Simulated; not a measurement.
# H2Cl6, a composed functional: a self-consistent calculation at fixed positions

Program: an electronic-structure code (development build), plane waves with its own PAW datasets. The cell is a known structure type with other elements put in, at an estimated volume. It was generated, and needn't be a real material.

## Input

Lengths are in Å, energies in eV and positions fractional. Keys for the starting density, mixing and convergence are left out.

```yaml
crystal:
  lattice:
    - [3.006117, 5.206746, 0.0]
    - [-3.006117, 5.206746, 0.0]
    - [0.0, -3.471164, 5.95996]
  atoms:
    - { symbol: H, position: [0.1985, 0.1985, 0.5955] }
    - { symbol: H, position: [0.8015, 0.8015, 0.4045] }
    - { symbol: Cl, position: [0.4307, 0.067, 0.2466] }
    - { symbol: Cl, position: [0.7489, 0.4307, 0.2466] }
    - { symbol: Cl, position: [0.067, 0.7489, 0.2466] }
    - { symbol: Cl, position: [0.5693, 0.933, 0.7534] }
    - { symbol: Cl, position: [0.2511, 0.5693, 0.7534] }
    - { symbol: Cl, position: [0.933, 0.2511, 0.7534] }
kpoints:
  mp_grid: { grid: [4, 4, 3], shift: [0.0, 0.0, 0.5] }
magnetization:
  spin_polarized: false
scf:
  occupations: { method: fermi_dirac }
  lower_state_search: "off"
hamiltonian:
  pseudopotentials: { kind: paw }
  xc: { exchange: r2scan, correlation: pbe }
basis:
  ecutwfc: 500
```

## Result

- Free energy: -6526.7431 eV per cell, -815.8429 eV per atom (its zero depends on the PAW datasets)
- Energy extrapolated to zero smearing: -6526.4671 eV per cell
- Valence electrons: 44
- k-points at the start of the run: 26
- Spin: not polarised

Electrons near each atom are the smooth valence density's integral over a sphere (radii in Å: H 0.66, Cl 1.28). The spheres may overlap, only waves up to 11 Å⁻¹ are summed, and the values aren't ionic charges.

| Atom | Electrons |
|---|---|
| H 1 | 0.33 |
| H 2 | 0.33 |
| Cl 3 | 5.90 |
| Cl 4 | 5.90 |
| Cl 5 | 5.90 |
| Cl 6 | 5.90 |
| Cl 7 | 5.90 |
| Cl 8 | 5.90 |

Long-wave Fourier components of the smooth valence density, as its integral over the cell times exp(-iG·r), in electrons:

| h k l | d, Å | Re | Im |
|---|---|---|---|
| 0 0 1 | 5.960 | -0.51 | 0.00 |
| 0 1 0 | 4.999 | 0.40 | 0.00 |
| 1 0 0 | 4.999 | 0.40 | 0.00 |
| 1 1 -1 | 4.999 | 0.40 | 0.00 |
| 0 1 -1 | 4.499 | -2.76 | 0.00 |
| 1 0 -1 | 4.499 | -2.76 | 0.00 |
| 1 1 0 | 4.499 | -2.76 | 0.00 |
| 0 1 1 | 3.392 | 1.73 | 0.00 |
| 1 0 1 | 3.392 | 1.73 | 0.00 |
| 1 1 -2 | 3.392 | 1.73 | 0.00 |
| 1 2 -1 | 3.006 | -9.30 | 0.00 |
| 1 -1 0 | 3.006 | -9.30 | 0.00 |
| 2 1 -1 | 3.006 | -9.30 | 0.00 |
| 0 0 2 | 2.980 | -19.8 | 0.00 |

This state isn't known to be the ground state.
